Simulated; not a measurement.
# Cr5S, a composed functional: a self-consistent calculation at fixed positions

Program: an electronic-structure code (development build), plane waves with its own PAW datasets. The system is an isolated atom, molecule or cluster in a periodic box.

## Input

Lengths are in Å, energies in eV and positions fractional. Keys for the starting density, mixing and convergence are left out.

```yaml
crystal:
  lattice:
    - [13.387042, 0.0, 0.0]
    - [0.0, 14.331678, 0.0]
    - [0.0, 0.0, 13.831524]
  atoms:
    - { symbol: Cr, position: [0.385417429, 0.56421666, 0.373031892], spin: 3 }
    - { symbol: Cr, position: [0.614582571, 0.501491186, 0.373962832], spin: 3 }
    - { symbol: S, position: [0.493973058, 0.505059578, 0.479575734] }
    - { symbol: Cr, position: [0.440055277, 0.360013619, 0.446182808], spin: 3 }
    - { symbol: Cr, position: [0.424818286, 0.639986381, 0.560123723], spin: 3 }
    - { symbol: Cr, position: [0.483778472, 0.430931092, 0.626968108], spin: 3 }
kpoints:
  mp_grid: { grid: [1, 1, 1], shift: [0.0, 0.0, 0.0] }
magnetization:
  spin_polarized: true
scf:
  occupations: { method: fermi_dirac }
hamiltonian:
  pseudopotentials: { kind: paw }
  xc: { exchange: { slater: 0.3, b88: 0.7 }, correlation: pbesol }
basis:
  ecutwfc: 420
```

## Result

- Free energy: -17688.0282 eV per cell, -2948.0047 eV per atom (its zero depends on the PAW datasets)
- Energy extrapolated to zero smearing: -17687.9340 eV per cell
- Valence electrons: 76
- k-points at the start of the run: 1
- Spin: collinear
- Total spin moment of the cell: about 5.4 μB

Electrons near each atom are the smooth valence density's integral over a sphere (radii in Å: Cr 1.40, S 1.32). The spheres may overlap, only waves up to 11 Å⁻¹ are summed, and the values aren't ionic charges. The spin moments are the program's own, from other spheres that don't overlap.

| Atom | Electrons | Spin moment, μB |
|---|---|---|
| Cr 1 | 13.02 | -3.51 |
| Cr 2 | 13.03 | 3.53 |
| S 3 | 5.82 | -0.01 |
| Cr 4 | 13.02 | 3.53 |
| Cr 5 | 12.88 | 3.84 |
| Cr 6 | 12.97 | -3.63 |

Long-wave Fourier components of the smooth valence density, as its integral over the cell times exp(-iG·r), in electrons:

| h k l | d, Å | Re | Im |
|---|---|---|---|
| 0 1 0 | 14.332 | -61.9 | -0.08 |
| 0 0 1 | 13.832 | -60.0 | -9.94 |
| 1 0 0 | 13.387 | -64.7 | -12.9 |
| 0 1 1 | 9.953 | 48.7 | 10.2 |
| 0 1 -1 | 9.953 | 47.2 | -9.87 |
| 1 1 0 | 9.783 | 56.1 | 9.57 |
| 1 -1 0 | 9.783 | 48.7 | 5.99 |
| 1 0 1 | 9.619 | 53.1 | 16.7 |
| 1 0 -1 | 9.619 | 50.0 | 6.14 |
| 1 1 1 | 7.987 | -45.8 | -13.8 |
| 1 1 -1 | 7.987 | -41.5 | -2.95 |
| 1 -1 1 | 7.987 | -39.6 | -11.3 |
| 1 -1 -1 | 7.987 | -37.0 | 0.11 |
| 0 2 0 | 7.166 | 30.5 | -0.05 |

This state isn't known to be the ground state.
